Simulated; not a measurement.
# SrSn2Ag2, a composed functional: a self-consistent calculation at fixed positions

Program: an electronic-structure code (development build), plane waves with its own PAW datasets. The cell is strained, with displaced atoms. It was generated, and needn't be a real material.

## Input

Lengths are in Å, energies in eV and positions fractional. Keys for the starting density, mixing and convergence are left out.

```yaml
crystal:
  lattice:
    - [0.138661, 4.588427, -0.19239]
    - [4.736285, 0.138661, 0.09087]
    - [2.323351, 2.605165, -5.965889]
  atoms:
    - { symbol: Sr, position: [0.008607, 0.002374, 0.991423] }
    - { symbol: Sn, position: [0.359977, 0.390284, 0.256221] }
    - { symbol: Sn, position: [0.621601, 0.612668, 0.765265] }
    - { symbol: Ag, position: [0.757879, 0.254258, 0.497732] }
    - { symbol: Ag, position: [0.259247, 0.741931, 0.515001] }
kpoints:
  mp_grid: { grid: [3, 3, 2], shift: [0, 0, 0] }
magnetization:
  spin_polarized: false
scf:
  occupations: { method: gaussian, width: 0.0281 }
hamiltonian:
  pseudopotentials: { kind: paw }
  xc:
    exchange: hjs_pbesol
    correlation: pbesol
    exx: { coeff: 0.236, omega: 0.159 }
basis:
  ecutwfc: 420
```

## Result

The hybrid ran on the mesh above. Its free energy and density were then corrected to a 4×4×3 mesh, by adding the change that a PBEsol run showed between the two meshes.

- Free energy: -30541.2821 eV per cell, -6108.2564 eV per atom (its zero depends on the PAW datasets)
- Valence electrons: 76
- k-points at the start of the run: 10
- Spin: not polarised

Electrons near each atom are the smooth valence density's integral over a sphere (radii in Å: Sr 1.40, Sn 1.40, Ag 1.40). The spheres may overlap, only waves up to 11 Å⁻¹ are summed, and the values aren't ionic charges.

| Atom | Electrons |
|---|---|
| Sr 1 | 7.97 |
| Sn 2 | 12.35 |
| Sn 3 | 12.33 |
| Ag 4 | 18.16 |
| Ag 5 | 18.15 |

Long-wave Fourier components of the smooth valence density, as its integral over the cell times exp(-iG·r), in electrons:

| h k l | d, Å | Re | Im |
|---|---|---|---|
| 0 0 1 | 5.896 | -25.4 | 1.73 |
| 0 1 0 | 4.453 | -11.0 | 0.04 |
| 1 0 1 | 4.388 | -7.54 | -0.02 |
| 0 1 1 | 4.325 | -7.97 | 1.33 |
| 1 0 0 | 4.145 | -7.83 | -1.14 |
| 1 1 1 | 3.392 | -4.14 | 1.83 |
| 1 -1 0 | 3.188 | -4.52 | 2.69 |
| 1 0 2 | 3.113 | 12.6 | -0.17 |
| 0 1 -1 | 3.087 | 17.5 | 0.40 |
| 1 1 2 | 2.982 | 29.6 | -2.88 |
| 0 1 2 | 2.961 | 17.8 | -1.39 |
| 0 0 2 | 2.948 | 13.2 | 0.68 |
| 1 -1 1 | 2.913 | 31.2 | -2.54 |
| 1 1 0 | 2.900 | 29.8 | -1.31 |

This state isn't known to be the ground state.
